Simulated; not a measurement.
# Si4Ce2, PBE: a self-consistent calculation at fixed positions

Program: an electronic-structure code (development build), plane waves with its own PAW datasets. The cell is a known structure type with other elements put in, then strained and with its atoms displaced. It was generated, and needn't be a real material.

## Input

Lengths are in Å, energies in eV and positions fractional. Keys for the starting density, mixing and convergence are left out.

```yaml
crystal:
  lattice:
    - [-0.00845, 4.556914, 0.014996]
    - [4.583966, -0.00845, -0.023608]
    - [2.324541, 2.250866, -7.157439]
  atoms:
    - { symbol: Si, position: [0.383578, 0.347915, 0.160381] }
    - { symbol: Si, position: [0.155045, 0.699071, 0.642779] }
    - { symbol: Si, position: [0.35648, 0.89961, 0.331101] }
    - { symbol: Si, position: [0.525329, 0.541783, 0.801008] }
    - { symbol: Ce, position: [0.060089, 0.032294, 0.958372] }
    - { symbol: Ce, position: [0.745683, 0.252698, 0.523692] }
kpoints:
  mp_grid: { grid: [4, 4, 3], shift: [0.0, 0.0, 0.5] }
magnetization:
  spin_polarized: false
scf:
  occupations: { method: fermi_dirac }
  lower_state_search: "off"
hamiltonian:
  pseudopotentials: { kind: paw }
  xc: pbe
basis:
  ecutwfc: 420
```

## Result

- Free energy: -15695.5475 eV per cell, -2615.9246 eV per atom (its zero depends on the PAW datasets)
- Energy extrapolated to zero smearing: -15695.3054 eV per cell
- Valence electrons: 40
- k-points at the start of the run: 26
- Spin: not polarised

Electrons near each atom are the smooth valence density's integral over a sphere (radii in Å: Si 1.40, Ce 1.40). The spheres may overlap, only waves up to 11 Å⁻¹ are summed, and the values aren't ionic charges.

| Atom | Electrons |
|---|---|
| Si 1 | 3.39 |
| Si 2 | 3.44 |
| Si 3 | 3.53 |
| Si 4 | 3.39 |
| Ce 5 | 9.28 |
| Ce 6 | 9.29 |

Long-wave Fourier components of the smooth valence density, as its integral over the cell times exp(-iG·r), in electrons:

| h k l | d, Å | Re | Im |
|---|---|---|---|
| 0 0 1 | 7.153 | -1.09 | 4.10 |
| 0 1 1 | 4.378 | 4.11 | 1.78 |
| 0 1 0 | 4.352 | 4.72 | -6.69 |
| 1 0 0 | 4.350 | 2.57 | -0.16 |
| 1 0 1 | 4.334 | 2.99 | -5.33 |
| 0 0 2 | 3.576 | 7.35 | 0.47 |
| 0 1 2 | 3.322 | 3.62 | -2.47 |
| 1 0 -1 | 3.305 | 5.14 | -8.49 |
| 0 1 -1 | 3.288 | 4.44 | 3.01 |
| 1 0 2 | 3.284 | 7.32 | 5.43 |
| 1 -1 0 | 3.237 | 0.02 | -2.04 |
| 1 1 1 | 3.226 | -0.84 | 1.59 |
| 1 -1 -1 | 2.963 | 10.7 | -1.04 |
| 1 1 2 | 2.943 | 10.5 | -1.31 |

This state isn't known to be the ground state.
